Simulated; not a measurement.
# O8Lu2V2, a composed functional: a self-consistent calculation at fixed positions

Program: an electronic-structure code (development build), plane waves with its own PAW datasets. The cell is strained, with displaced atoms. It was generated, and needn't be a real material.

## Input

Lengths are in Å, energies in eV and positions fractional. Keys for the starting density, mixing and convergence are left out.

```yaml
crystal:
  lattice:
    - [-3.39844598, 3.51347996, 3.21107104]
    - [3.42035941, -3.48087127, 3.19895895]
    - [3.55997135, 3.64239664, -3.17414262]
  atoms:
    - { symbol: O, position: [0.54323913, 0.3649802, 0.20233858] }
    - { symbol: O, position: [0.10111701, 0.42365662, 0.31741986] }
    - { symbol: O, position: [0.1458479, 0.34326033, 0.80232111] }
    - { symbol: O, position: [0.10634237, 0.78905039, 0.68699721] }
    - { symbol: O, position: [0.21899462, 0.89822391, 0.31029106] }
    - { symbol: O, position: [0.64074531, 0.46970781, 0.81608368] }
    - { symbol: O, position: [0.58956184, 0.89710213, 0.69396861] }
    - { symbol: O, position: [0.65207066, 0.84790631, 0.18512903] }
    - { symbol: Lu, position: [0.99610401, 0.99549186, 0.00106429] }
    - { symbol: Lu, position: [0.73922304, 0.22375789, 0.49142871] }
    - { symbol: V, position: [0.5021029, 0.51088689, 0.00319434] }
    - { symbol: V, position: [0.2562883, 0.74546809, 0.49718484] }
kpoints:
  mp_grid: { grid: [4, 4, 4], shift: [0.0, 0.0, 0.0] }
magnetization:
  spin_polarized: false
scf:
  occupations: { method: fermi_dirac }
  lower_state_search: "off"
hamiltonian:
  pseudopotentials: { kind: paw }
  xc: { exchange: slater, correlation: vwn5 }
basis:
  ecutwfc: 420
```

## Result

- Free energy: -39165.0534 eV per cell, -3263.7545 eV per atom (its zero depends on the PAW datasets)
- Energy extrapolated to zero smearing: -39165.0534 eV per cell
- Valence electrons: 124
- k-points at the start of the run: 36
- Spin: not polarised

Electrons near each atom are the smooth valence density's integral over a sphere (radii in Å: O 0.95, Lu 1.40, V 1.40). The spheres may overlap, only waves up to 11 Å⁻¹ are summed, and the values aren't ionic charges.

| Atom | Electrons |
|---|---|
| O 1 | 5.70 |
| O 2 | 5.88 |
| O 3 | 5.68 |
| O 4 | 5.76 |
| O 5 | 5.76 |
| O 6 | 5.83 |
| O 7 | 5.76 |
| O 8 | 5.83 |
| Lu 9 | 22.76 |
| Lu 10 | 22.83 |
| V 11 | 15.81 |
| V 12 | 16.36 |

Long-wave Fourier components of the smooth valence density, as its integral over the cell times exp(-iG·r), in electrons:

| h k l | d, Å | Re | Im |
|---|---|---|---|
| 0 0 1 | 5.111 | -0.52 | -1.60 |
| 1 -1 0 | 4.883 | -0.28 | 3.93 |
| 1 0 0 | 4.797 | 5.19 | 7.73 |
| 0 1 -1 | 4.749 | 5.42 | 8.33 |
| 0 1 0 | 4.735 | 9.96 | -4.73 |
| 1 0 -1 | 4.704 | 7.68 | -6.31 |
| 1 -1 1 | 3.575 | 60.6 | -0.33 |
| 1 -1 -1 | 3.487 | 61.2 | -3.09 |
| 1 1 -1 | 3.205 | -0.69 | -2.46 |
| 1 0 1 | 2.907 | 5.31 | -1.16 |
| 0 1 -2 | 2.879 | 3.84 | -1.35 |
| 0 1 1 | 2.870 | 0.44 | 4.50 |
| 1 0 -2 | 2.846 | 3.93 | 4.31 |
| 2 -1 0 | 2.815 | 1.78 | -1.22 |

This state isn't known to be the ground state.
